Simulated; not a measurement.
# Ga2Na2P4K4, PBE with spin-orbit coupling: a self-consistent calculation at fixed positions

Program: an electronic-structure code (development build), plane waves with its own PAW datasets. The cell is strained, with displaced atoms. It was generated, and needn't be a real material.

## Input

Lengths are in Å, energies in eV and positions fractional. Keys for the starting density, mixing and convergence are left out.

```yaml
crystal:
  lattice:
    - [-0.004563, -0.019977, 6.361688]
    - [6.540989, 0.012363, -0.004714]
    - [3.28632, 7.213938, -3.205812]
  atoms:
    - { symbol: Ga, position: [0.763447, 0.504661, 0.00119] }
    - { symbol: Ga, position: [0.232032, 0.521143, 0.964086] }
    - { symbol: Na, position: [0.242685, 0.969301, 0.007108] }
    - { symbol: Na, position: [0.74631, 0.999545, 0.974962] }
    - { symbol: P, position: [0.568265, 0.623427, 0.163959] }
    - { symbol: P, position: [0.430767, 0.382952, 0.818357] }
    - { symbol: P, position: [0.908212, 0.767678, 0.819942] }
    - { symbol: P, position: [0.074846, 0.220305, 0.178308] }
    - { symbol: K, position: [0.842931, 0.411732, 0.661185] }
    - { symbol: K, position: [0.177894, 0.60682, 0.339834] }
    - { symbol: K, position: [0.679154, 0.059739, 0.340164] }
    - { symbol: K, position: [0.314705, 0.921527, 0.671577] }
kpoints:
  mp_grid: { grid: [3, 3, 3], shift: [0.5, 0.0, 0.5] }
magnetization:
  noncollinear: true
  spin_orbit: true
scf:
  occupations: { method: fermi_dirac }
hamiltonian:
  pseudopotentials: { kind: paw_fr }
  xc: pbe
basis:
  ecutwfc: 420
```

## Result

- Free energy: -19717.7849 eV per cell, -1643.1487 eV per atom (its zero depends on the PAW datasets)
- Energy extrapolated to zero smearing: -19717.7847 eV per cell
- Valence electrons: 100
- k-points at the start of the run: 14
- Spin: spinor wavefunctions, with every site's spin moment under 0.01 μB

Electrons near each atom are the smooth valence density's integral over a sphere (radii in Å: Ga 1.40, Na 1.40, P 1.39, K 1.40). The spheres may overlap, only waves up to 11 Å⁻¹ are summed, and the values aren't ionic charges.

| Atom | Electrons |
|---|---|
| Ga 1 | 12.34 |
| Ga 2 | 12.26 |
| Na 3 | 8.44 |
| Na 4 | 8.42 |
| P 5 | 4.49 |
| P 6 | 4.49 |
| P 7 | 4.71 |
| P 8 | 4.49 |
| K 9 | 7.87 |
| K 10 | 7.85 |
| K 11 | 7.84 |
| K 12 | 7.87 |

Long-wave Fourier components of the smooth valence density, as its integral over the cell times exp(-iG·r), in electrons:

| h k l | d, Å | Re | Im |
|---|---|---|---|
| 0 0 1 | 7.198 | 31.9 | 4.03 |
| 0 1 1 | 5.963 | -10.2 | 0.48 |
| 0 1 0 | 5.947 | -10.5 | 5.07 |
| 1 0 -1 | 5.832 | 0.04 | -0.23 |
| 1 0 0 | 5.805 | 3.25 | -0.24 |
| 1 -1 -1 | 4.564 | -3.20 | -0.06 |
| 1 1 0 | 4.557 | 2.03 | -0.12 |
| 0 1 2 | 3.876 | -7.71 | 0.71 |
| 1 -1 -2 | 3.867 | 13.8 | 0.28 |
| 0 1 -1 | 3.862 | -6.83 | 4.95 |
| 1 1 -1 | 3.854 | -7.26 | -0.01 |
| 1 1 1 | 3.847 | 7.30 | -1.64 |
| 1 0 -2 | 3.842 | 0.35 | 1.97 |
| 1 -1 0 | 3.842 | -15.3 | 0.45 |

This state isn't known to be the ground state.
